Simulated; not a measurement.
# Se4InPGe, PBE with spin-orbit coupling: a self-consistent calculation at fixed positions

Program: an electronic-structure code (development build), plane waves with its own PAW datasets. The cell is a crystal's, with a point defect. It was generated, and needn't be a real material.

## Input

Lengths are in Å, energies in eV and positions fractional. Keys for the starting density, mixing and convergence are left out.

```yaml
crystal:
  lattice:
    - [-0.098738, 6.047563, 0.041228]
    - [6.336018, -0.098738, -0.099402]
    - [3.198703, 2.941206, -4.989184]
  atoms:
    - { symbol: Se, position: [0.358015, 0.434885, 0.743203] }
    - { symbol: Se, position: [0.570397, 0.121142, 0.24848] }
    - { symbol: Se, position: [0.891216, 0.82208, 0.733781] }
    - { symbol: Se, position: [0.170098, 0.619796, 0.268108] }
    - { symbol: In, position: [0.994855, 0.000982, 0.009803] }
    - { symbol: P, position: [0.240353, 0.75857, 0.504647] }
    - { symbol: Ge, position: [0.732396, 0.24031, 0.705354] }
kpoints:
  mp_grid: { grid: [4, 4, 4], shift: [0.0, 0.0, 0.5] }
magnetization:
  noncollinear: true
  spin_orbit: true
scf:
  occupations: { method: fermi_dirac }
hamiltonian:
  pseudopotentials: { kind: paw_fr }
  xc: pbe
basis:
  ecutwfc: 420
```

## Result

- Free energy: -32527.1528 eV per cell, -4646.7361 eV per atom (its zero depends on the PAW datasets)
- Energy extrapolated to zero smearing: -32527.0889 eV per cell
- Valence electrons: 96
- k-points at the start of the run: 32
- Spin: spinor wavefunctions, with every site's spin moment under 0.01 μB

Electrons near each atom are the smooth valence density's integral over a sphere (radii in Å: Se 1.40, In 1.40, P 1.39, Ge 1.40). The spheres may overlap, only waves up to 11 Å⁻¹ are summed, and the values aren't ionic charges.

| Atom | Electrons |
|---|---|
| Se 1 | 15.12 |
| Se 2 | 14.98 |
| Se 3 | 15.06 |
| Se 4 | 14.99 |
| In 5 | 11.39 |
| P 6 | 4.94 |
| Ge 7 | 12.61 |

Long-wave Fourier components of the smooth valence density, as its integral over the cell times exp(-iG·r), in electrons:

| h k l | d, Å | Re | Im |
|---|---|---|---|
| 0 1 1 | 5.414 | 15.7 | -9.10 |
| 0 1 0 | 5.262 | 4.66 | -1.79 |
| 1 0 0 | 5.191 | 5.48 | 0.62 |
| 1 0 1 | 5.132 | -6.41 | 7.42 |
| 0 0 1 | 4.958 | 0.25 | 11.0 |
| 1 -1 0 | 4.443 | -5.95 | 0.04 |
| 1 1 1 | 4.305 | 1.06 | 8.74 |
| 1 -1 -1 | 3.362 | 12.8 | -31.9 |
| 1 1 2 | 3.271 | 4.33 | -50.0 |
| 1 -1 1 | 3.258 | 12.2 | 32.4 |
| 1 1 0 | 3.231 | 19.0 | 45.7 |
| 0 2 1 | 3.166 | -25.5 | -10.6 |
| 2 0 1 | 3.022 | -24.4 | -10.0 |
| 0 1 2 | 2.969 | 6.89 | 1.35 |

This state isn't known to be the ground state.
